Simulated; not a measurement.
# Br8BHg2Rb2, a composed functional: a self-consistent calculation at fixed positions

Program: an electronic-structure code (development build), plane waves with its own PAW datasets. The cell is a known structure type with other elements put in, at an estimated volume. It was generated, and needn't be a real material.

## Input

Lengths are in Å, energies in eV and positions fractional. Keys for the starting density, mixing and convergence are left out.

```yaml
crystal:
  lattice:
    - [5.878626, 3.520132, 0.0]
    - [5.878626, -3.520132, 0.0]
    - [3.392183, 0.0, -9.579224]
  atoms:
    - { symbol: Br, position: [0.9144, 0.9144, 0.695] }
    - { symbol: Br, position: [0.0856, 0.0856, 0.305] }
    - { symbol: B, position: [0.0, 0.0, 0.0] }
    - { symbol: Br, position: [0.3484, 0.3484, 0.4979] }
    - { symbol: Br, position: [0.6516, 0.6516, 0.5021] }
    - { symbol: Br, position: [0.8968, 0.373, 0.8663] }
    - { symbol: Br, position: [0.627, 0.1032, 0.1337] }
    - { symbol: Br, position: [0.1032, 0.627, 0.1337] }
    - { symbol: Br, position: [0.373, 0.8968, 0.8663] }
    - { symbol: Hg, position: [0.1321, 0.1321, 0.6074] }
    - { symbol: Hg, position: [0.8679, 0.8679, 0.3926] }
    - { symbol: Rb, position: [0.3973, 0.3973, 0.8335] }
    - { symbol: Rb, position: [0.6027, 0.6027, 0.1665] }
kpoints:
  mp_grid: { grid: [3, 3, 2], shift: [0.0, 0.0, 0.5] }
magnetization:
  spin_polarized: false
scf:
  occupations: { method: cold, width: 0.0914 }
  lower_state_search: "off"
hamiltonian:
  pseudopotentials: { kind: paw }
  xc:
    exchange: { pbe: { weight: 1.0, kappa: 0.643, mu: 0.2026 } }
    correlation: { pbe: { weight: 1.0, beta: 0.059 } }
basis:
  ecutwfc: 420
```

## Result

- Free energy: -56437.4748 eV per cell, -4341.3442 eV per atom (its zero depends on the PAW datasets)
- Energy extrapolated to zero smearing: -56437.4704 eV per cell
- Valence electrons: 117
- k-points at the start of the run: 6
- Spin: not polarised

Electrons near each atom are the smooth valence density's integral over a sphere (radii in Å: Br 1.40, B 1.15, Hg 1.40, Rb 1.40). The spheres may overlap, only waves up to 11 Å⁻¹ are summed, and the values aren't ionic charges.

| Atom | Electrons |
|---|---|
| Br 1 | 6.10 |
| Br 2 | 6.10 |
| B 3 | 2.10 |
| Br 4 | 6.11 |
| Br 5 | 6.11 |
| Br 6 | 6.05 |
| Br 7 | 6.05 |
| Br 8 | 6.05 |
| Br 9 | 6.05 |
| Hg 10 | 18.60 |
| Hg 11 | 18.60 |
| Rb 12 | 7.45 |
| Rb 13 | 7.45 |

Long-wave Fourier components of the smooth valence density, as its integral over the cell times exp(-iG·r), in electrons:

| h k l | d, Å | Re | Im |
|---|---|---|---|
| 0 0 1 | 9.579 | -18.7 | 0.00 |
| 0 1 0 | 5.943 | 18.7 | 0.00 |
| 1 0 0 | 5.943 | 18.7 | 0.00 |
| 1 1 1 | 5.690 | 23.9 | 0.00 |
| 1 1 0 | 5.541 | 1.80 | 0.00 |
| 0 1 1 | 5.511 | 0.99 | 0.00 |
| 1 0 1 | 5.511 | 0.99 | 0.00 |
| 0 0 2 | 4.790 | 2.98 | 0.00 |
| 0 1 -1 | 4.688 | -34.0 | 0.00 |
| 1 0 -1 | 4.688 | -34.0 | 0.00 |
| 1 1 2 | 4.428 | -23.6 | 0.00 |
| 1 1 -1 | 4.224 | -9.92 | 0.00 |
| 0 1 2 | 4.105 | -12.1 | 0.00 |
| 1 0 2 | 4.105 | -12.1 | 0.00 |

This state isn't known to be the ground state.
